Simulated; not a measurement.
# Cd6Sb6Ca3, r2SCAN: a self-consistent calculation at fixed positions

Program: an electronic-structure code (development build), plane waves with its own PAW datasets. The cell is a slab in vacuum. It was generated, and needn't be a real material.

## Input

Lengths are in Å, energies in eV and positions fractional. Keys for the starting density, mixing and convergence are left out.

```yaml
crystal:
  lattice:
    - [4.657002, 0.0, 0.0]
    - [0.06404, 7.625689, 0.0]
    - [0.0, 0.0, 27.96486382]
  atoms:
    - { symbol: Cd, position: [0.763932, 0.593262, 0.41507444] }
    - { symbol: Cd, position: [0.282739, 0.581868, 0.53959049] }
    - { symbol: Cd, position: [0.674569, 0.578301, 0.69604715] }
    - { symbol: Cd, position: [0.732206, 0.346966, 0.30395285] }
    - { symbol: Cd, position: [0.311232, 0.368257, 0.45932076] }
    - { symbol: Cd, position: [0.696209, 0.30906, 0.58483563] }
    - { symbol: Sb, position: [0.802436, 0.242015, 0.40345555] }
    - { symbol: Sb, position: [0.178844, 0.182773, 0.54792244] }
    - { symbol: Sb, position: [0.671936, 0.168897, 0.68423964] }
    - { symbol: Sb, position: [0.776291, 0.743945, 0.31771581] }
    - { symbol: Sb, position: [0.283618, 0.736599, 0.45387304] }
    - { symbol: Sb, position: [0.798793, 0.733254, 0.58264301] }
    - { symbol: Ca, position: [0.220883, 0.010756, 0.35886382] }
    - { symbol: Ca, position: [0.673207, 0.955794, 0.50382654] }
    - { symbol: Ca, position: [0.267001, 0.00792, 0.63787233] }
kpoints:
  mp_grid: { grid: [4, 3, 1], shift: [0.0, 0.5, 0.0] }
magnetization:
  spin_polarized: false
scf:
  occupations: { method: methfessel_paxton, width: 0.0133 }
  lower_state_search: "off"
hamiltonian:
  pseudopotentials: { kind: paw }
  xc: r2scan
efield:
  axis: 3
  dipole_correction: true
basis:
  ecutwfc: 500
```

## Result

- Free energy: -94069.7150 eV per cell, -6271.3143 eV per atom (its zero depends on the PAW datasets)
- Energy extrapolated to zero smearing: -94069.7148 eV per cell
- Valence electrons: 240
- k-points at the start of the run: 7
- Spin: not polarised

Electrons near each atom are the smooth valence density's integral over a sphere (radii in Å: Cd 1.40, Sb 1.40, Ca 1.40). The spheres may overlap, only waves up to 11 Å⁻¹ are summed, and the values aren't ionic charges.

| Atom | Electrons |
|---|---|
| Cd 1 | 18.84 |
| Cd 2 | 18.83 |
| Cd 3 | 18.51 |
| Cd 4 | 18.58 |
| Cd 5 | 18.76 |
| Cd 6 | 18.77 |
| Sb 7 | 13.25 |
| Sb 8 | 13.32 |
| Sb 9 | 13.14 |
| Sb 10 | 13.01 |
| Sb 11 | 13.35 |
| Sb 12 | 13.19 |
| Ca 13 | 8.36 |
| Ca 14 | 8.51 |
| Ca 15 | 8.56 |

Long-wave Fourier components of the smooth valence density, as its integral over the cell times exp(-iG·r), in electrons:

| h k l | d, Å | Re | Im |
|---|---|---|---|
| 0 0 1 | 27.965 | -174 | -0.89 |
| 0 0 2 | 13.982 | 46.0 | 0.73 |
| 0 0 3 | 9.322 | 24.9 | 1.14 |
| 0 1 0 | 7.626 | -42.1 | -13.8 |
| 0 1 1 | 7.357 | 32.4 | 14.0 |
| 0 1 -1 | 7.357 | 27.9 | 2.33 |
| 0 0 4 | 6.991 | -9.07 | -4.32 |
| 0 1 2 | 6.695 | -17.3 | -7.39 |
| 0 1 -2 | 6.695 | -3.68 | 12.6 |
| 0 1 3 | 5.902 | 16.1 | 2.63 |
| 0 1 -3 | 5.902 | -2.57 | -19.1 |
| 0 0 5 | 5.593 | -17.8 | 7.00 |
| 0 1 4 | 5.153 | -19.4 | -1.60 |
| 0 1 -4 | 5.153 | -9.25 | 15.0 |

This state isn't known to be the ground state.
